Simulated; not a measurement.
# Cd2Cl4AgMgAs, PBE: a self-consistent calculation at fixed positions

Program: an electronic-structure code (development build), plane waves with its own PAW datasets. The cell is a stack of two films. It was generated, and needn't be a real material.

## Input

Lengths are in Å, energies in eV and positions fractional. Keys for the starting density, mixing and convergence are left out.

```yaml
crystal:
  lattice:
    - [4.088478, -0.026011, 0.072608]
    - [-2.021711, -3.692354, -0.089205]
    - [0.266134, 0.223897, 15.506198]
  atoms:
    - { symbol: Cd, position: [0.938932, 0.701297, 0.164033] }
    - { symbol: Cd, position: [0.259431, 0.377216, 0.510929] }
    - { symbol: Cl, position: [0.488766, 0.995539, 0.086835] }
    - { symbol: Cl, position: [0.828003, 0.699688, 0.404894] }
    - { symbol: Cl, position: [0.248872, 0.387047, 0.253637] }
    - { symbol: Cl, position: [0.481158, 0.972618, 0.572598] }
    - { symbol: Ag, position: [0.560356, 0.512591, 0.931414] }
    - { symbol: Mg, position: [0.905446, 0.209742, 0.875601] }
    - { symbol: As, position: [0.577986, 0.524217, 0.73326] }
kpoints:
  mp_grid: { grid: [5, 5, 2], shift: [0.5, 0.0, 0.0] }
magnetization:
  spin_polarized: false
scf:
  occupations: { method: gaussian, width: 0.0104 }
  lower_state_search: "off"
hamiltonian:
  pseudopotentials: { kind: paw }
  xc: pbe
basis:
  ecutwfc: 420
```

## Result

- Free energy: -35199.6514 eV per cell, -3911.0724 eV per atom (its zero depends on the PAW datasets)
- Energy extrapolated to zero smearing: -35199.6506 eV per cell
- Valence electrons: 112
- k-points at the start of the run: 26
- Spin: not polarised

Electrons near each atom are the smooth valence density's integral over a sphere (radii in Å: Cd 1.40, Cl 1.28, Ag 1.40, Mg 1.40, As 1.40). The spheres may overlap, only waves up to 11 Å⁻¹ are summed, and the values aren't ionic charges.

| Atom | Electrons |
|---|---|
| Cd 1 | 18.59 |
| Cd 2 | 18.59 |
| Cl 3 | 6.25 |
| Cl 4 | 6.16 |
| Cl 5 | 6.16 |
| Cl 6 | 6.25 |
| Ag 7 | 18.05 |
| Mg 8 | 8.97 |
| As 9 | 13.53 |

Long-wave Fourier components of the smooth valence density, as its integral over the cell times exp(-iG·r), in electrons:

| h k l | d, Å | Re | Im |
|---|---|---|---|
| 0 0 1 | 15.494 | 6.75 | 2.66 |
| 0 0 2 | 7.747 | 10.3 | -3.38 |
| 0 0 3 | 5.165 | -31.1 | 12.2 |
| 0 0 4 | 3.873 | 4.07 | 22.5 |
| 0 1 0 | 3.704 | -34.7 | 1.55 |
| 0 1 -1 | 3.626 | -16.1 | 17.9 |
| 1 0 0 | 3.598 | -10.3 | 4.02 |
| 0 1 1 | 3.579 | 14.1 | 0.62 |
| 1 -1 0 | 3.558 | 30.5 | -5.28 |
| 1 0 1 | 3.518 | -6.53 | -1.47 |
| 1 -1 1 | 3.502 | -14.8 | -3.87 |
| 1 0 -1 | 3.492 | 6.62 | 44.7 |
| 1 -1 -1 | 3.435 | 8.14 | -23.2 |
| 0 1 -2 | 3.380 | -14.3 | -3.54 |

This state isn't known to be the ground state.
